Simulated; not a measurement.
# Se2Nd2, r2SCAN +U: a self-consistent calculation at fixed positions

Program: an electronic-structure code (development build), plane waves with its own PAW datasets. The cell matches entry 1539309 of the Crystallography Open Database, at 0.996 times its volume per atom.

## Input

Lengths are in Å, energies in eV and positions fractional. Keys for the starting density, mixing and convergence are left out.

```yaml
crystal:
  lattice:
    - [2.9508676, 2.9508676, 5.90173519]
    - [5.90173519, 2.9508676, 2.9508676]
    - [2.9508676, 5.90173519, 2.9508676]
  atoms:
    - { symbol: Se, position: [0.25, 0.25, 0.25], spin: 0.0 }
    - { symbol: Se, position: [0.75, 0.75, 0.75], spin: 0.0 }
    - { symbol: Nd, position: [0.0, 0.0, 0.0], spin: 3.0 }
    - { symbol: Nd, position: [0.5, 0.5, 0.5], spin: 3.0 }
kpoints:
  mp_grid: { grid: [5, 5, 5], shift: [0.5, 0.5, 0.5] }
magnetization:
  spin_polarized: true
scf:
  occupations: { method: fermi_dirac }
hamiltonian:
  pseudopotentials: { kind: paw }
  xc: r2scan
  hubbard:
    projectors: all-electron-ortho-atomic
    sites: [{ species: Nd, l: f, u_eff: 4.74 }]
basis:
  ecutwfc: 500
```

## Result

- Free energy: -25654.5772 eV per cell, -6413.6443 eV per atom (its zero depends on the PAW datasets)
- Energy extrapolated to zero smearing: -25654.5497 eV per cell
- Valence electrons: 60
- k-points at the start of the run: 63 (the crystal's symmetry wasn't imposed)
- Spin: collinear
- Total spin moment of the cell: about 7.2 μB

Electrons near each atom are the smooth valence density's integral over a sphere (radii in Å: Se 1.40, Nd 1.40). The spheres may overlap, only waves up to 11 Å⁻¹ are summed, and the values aren't ionic charges. The spin moments are the program's own, from other spheres that don't overlap.

| Atom | Electrons | Spin moment, μB |
|---|---|---|
| Se 1 | 15.26 | -0.04 |
| Se 2 | 15.26 | -0.04 |
| Nd 3 | 11.50 | 3.10 |
| Nd 4 | 11.79 | 3.76 |

Long-wave Fourier components of the smooth valence density, as its integral over the cell times exp(-iG·r), in electrons:

| h k l | d, Å | Re | Im |
|---|---|---|---|
| 1 1 1 | 6.815 | -0.12 | 0.00 |
| 0 0 1 | 3.559 | -0.27 | 0.00 |
| 1 0 0 | 3.559 | -0.27 | 0.00 |
| 0 1 0 | 3.559 | -0.27 | 0.00 |
| 2 2 2 | 3.407 | -8.40 | 0.00 |
| 1 1 0 | 3.407 | -8.39 | 0.00 |
| 0 1 1 | 3.407 | -8.39 | 0.00 |
| 1 0 1 | 3.407 | -8.39 | 0.00 |
| 1 1 2 | 2.951 | 34.7 | 0.00 |
| 1 2 1 | 2.951 | 34.7 | 0.00 |
| 2 1 1 | 2.951 | 34.7 | 0.00 |
| 2 2 1 | 2.708 | -0.28 | 0.00 |
| 1 2 2 | 2.708 | -0.29 | 0.00 |
| 2 1 2 | 2.708 | -0.28 | 0.00 |

A later search on this cell and these settings reached a lower state, so the state above isn't the ground state. An open f shell has many self-consistent states, and a run often ends in a higher one.
